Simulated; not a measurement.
# ReC6Cs2, BLYP: a self-consistent calculation at fixed positions

Program: an electronic-structure code (development build), plane waves with its own PAW datasets. The cell is a known structure type with other elements put in, at an estimated volume. It was generated, and needn't be a real material.

## Input

Lengths are in Å, energies in eV and positions fractional. Keys for the starting density, mixing and convergence are left out.

```yaml
crystal:
  lattice:
    - [2.871192, 4.973048, 0.0]
    - [-2.871192, 4.973048, 0.0]
    - [0.0, 0.0, 4.520717]
  atoms:
    - { symbol: Re, position: [0.0, 0.0, 0.0] }
    - { symbol: C, position: [0.3151, 0.8425, 0.2231] }
    - { symbol: C, position: [0.8424, 0.3151, 0.2231] }
    - { symbol: C, position: [0.8425, 0.8424, 0.2231] }
    - { symbol: C, position: [0.1576, 0.1575, 0.7769] }
    - { symbol: C, position: [0.1575, 0.6849, 0.7769] }
    - { symbol: C, position: [0.6849, 0.1576, 0.7769] }
    - { symbol: Cs, position: [0.3333, 0.3334, 0.2971] }
    - { symbol: Cs, position: [0.6667, 0.6666, 0.7029] }
kpoints:
  mp_grid: { grid: [4, 4, 4], shift: [0.0, 0.0, 0.0] }
magnetization:
  spin_polarized: false
scf:
  occupations: { method: gaussian, width: 0.012 }
  lower_state_search: "off"
hamiltonian:
  pseudopotentials: { kind: paw }
  xc: blyp
basis:
  ecutwfc: 420
```

## Result

- Free energy: -23754.2104 eV per cell, -2639.3567 eV per atom (its zero depends on the PAW datasets)
- Energy extrapolated to zero smearing: -23754.2101 eV per cell
- Valence electrons: 57
- k-points at the start of the run: 24
- Spin: not polarised

Electrons near each atom are the smooth valence density's integral over a sphere (radii in Å: Re 1.40, C 1.06, Cs 1.40). The spheres may overlap, only waves up to 11 Å⁻¹ are summed, and the values aren't ionic charges.

| Atom | Electrons |
|---|---|
| Re 1 | 15.71 |
| C 2 | 3.58 |
| C 3 | 3.58 |
| C 4 | 3.58 |
| C 5 | 3.58 |
| C 6 | 3.58 |
| C 7 | 3.58 |
| Cs 8 | 6.85 |
| Cs 9 | 6.85 |

Long-wave Fourier components of the smooth valence density, as its integral over the cell times exp(-iG·r), in electrons:

| h k l | d, Å | Re | Im |
|---|---|---|---|
| 0 1 0 | 4.973 | 10.4 | 0.00 |
| 1 0 0 | 4.973 | 10.4 | 0.00 |
| 1 1 0 | 4.973 | 10.4 | 0.00 |
| 0 0 1 | 4.521 | 11.1 | 0.00 |
| 0 1 1 | 3.345 | 8.57 | 0.00 |
| 0 1 -1 | 3.345 | 13.0 | 0.00 |
| 1 0 1 | 3.345 | 8.57 | 0.00 |
| 1 0 -1 | 3.345 | 13.0 | 0.00 |
| 1 1 1 | 3.345 | 13.0 | 0.00 |
| 1 1 -1 | 3.345 | 8.57 | 0.00 |
| 1 2 0 | 2.871 | 9.12 | -0.01 |
| 1 -1 0 | 2.871 | 9.12 | -0.01 |
| 2 1 0 | 2.871 | 9.12 | 0.01 |
| 0 2 0 | 2.486 | -0.56 | 0.00 |

This state isn't known to be the ground state.
